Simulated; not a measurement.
# ZrC4H12, r2SCAN: a self-consistent calculation at fixed positions

Program: an electronic-structure code (development build), plane waves with its own PAW datasets. The system is an isolated atom, molecule or cluster in a periodic box.

## Input

Lengths are in Å, energies in eV and positions fractional. Keys for the starting density, mixing and convergence are left out.

```yaml
crystal:
  lattice:
    - [14.43504, 0.0, 0.0]
    - [0.0, 14.43504, 0.0]
    - [0.0, 0.0, 14.43504]
  atoms:
    - { symbol: Zr, position: [0.5, 0.5, 0.5] }
    - { symbol: C, position: [0.595932063, 0.595932063, 0.595932063] }
    - { symbol: H, position: [0.581218575, 0.581218575, 0.668519203] }
    - { symbol: H, position: [0.668519203, 0.581218575, 0.581218575] }
    - { symbol: H, position: [0.581218575, 0.668519203, 0.581218575] }
    - { symbol: C, position: [0.595932063, 0.404067937, 0.404067937] }
    - { symbol: H, position: [0.639418994, 0.360581006, 0.447881635] }
    - { symbol: H, position: [0.552118365, 0.360581006, 0.360581006] }
    - { symbol: H, position: [0.639418994, 0.447881635, 0.360581006] }
    - { symbol: C, position: [0.404067937, 0.595932063, 0.404067937] }
    - { symbol: H, position: [0.360581006, 0.639418994, 0.447881635] }
    - { symbol: H, position: [0.447881635, 0.639418994, 0.360581006] }
    - { symbol: H, position: [0.360581006, 0.552118365, 0.360581006] }
    - { symbol: C, position: [0.404067937, 0.404067937, 0.595932063] }
    - { symbol: H, position: [0.418781425, 0.418781425, 0.668519203] }
    - { symbol: H, position: [0.331480797, 0.418781425, 0.581218575] }
    - { symbol: H, position: [0.418781425, 0.331480797, 0.581218575] }
kpoints:
  mp_grid: { grid: [1, 1, 1], shift: [0.0, 0.0, 0.0] }
magnetization:
  spin_polarized: true
scf:
  occupations: { method: fermi_dirac }
hamiltonian:
  pseudopotentials: { kind: paw }
  xc: r2scan
total_charge: 1
basis:
  ecutwfc: 500
```

## Result

- Free energy: -5387.2613 eV per cell, -316.8977 eV per atom (its zero depends on the PAW datasets)
- Energy extrapolated to zero smearing: -5387.1622 eV per cell
- Valence electrons: 39
- k-points at the start of the run: 1
- Spin: collinear
- Total spin moment of the cell: about 1.0 μB

Electrons near each atom are the smooth valence density's integral over a sphere (radii in Å: Zr 1.40, C 1.06, H 0.66). The spheres may overlap, only waves up to 11 Å⁻¹ are summed, and the values aren't ionic charges. The spin moments are the program's own, from other spheres that don't overlap.

| Atom | Electrons | Spin moment, μB |
|---|---|---|
| Zr 1 | 9.73 | 0.14 |
| C 2 | 4.35 | 0.04 |
| H 3 | 0.86 | 0.00 |
| H 4 | 0.86 | 0.00 |
| H 5 | 0.86 | 0.00 |
| C 6 | 4.35 | 0.03 |
| H 7 | 0.86 | 0.00 |
| H 8 | 0.86 | 0.00 |
| H 9 | 0.86 | 0.00 |
| C 10 | 4.35 | 0.03 |
| H 11 | 0.86 | 0.00 |
| H 12 | 0.86 | 0.00 |
| H 13 | 0.86 | 0.00 |
| C 14 | 4.35 | 0.04 |
| H 15 | 0.86 | 0.00 |
| H 16 | 0.86 | 0.00 |
| H 17 | 0.86 | 0.00 |

Long-wave Fourier components of the smooth valence density, as its integral over the cell times exp(-iG·r), in electrons:

| h k l | d, Å | Re | Im |
|---|---|---|---|
| 0 0 1 | 14.435 | -32.4 | -0.02 |
| 0 1 0 | 14.435 | -32.4 | 0.00 |
| 1 0 0 | 14.435 | -32.4 | 0.00 |
| 0 1 1 | 10.207 | 27.2 | 0.00 |
| 0 1 -1 | 10.207 | 27.2 | 0.00 |
| 1 0 1 | 10.207 | 27.2 | 0.00 |
| 1 0 -1 | 10.207 | 27.2 | 0.00 |
| 1 1 0 | 10.207 | 27.2 | 0.00 |
| 1 -1 0 | 10.207 | 27.2 | 0.00 |
| 1 1 1 | 8.334 | -23.0 | -4.90 |
| 1 1 -1 | 8.334 | -23.0 | 4.90 |
| 1 -1 1 | 8.334 | -22.9 | 4.95 |
| 1 -1 -1 | 8.334 | -22.9 | -4.95 |
| 0 0 2 | 7.218 | 17.1 | 0.04 |

This state isn't known to be the ground state.
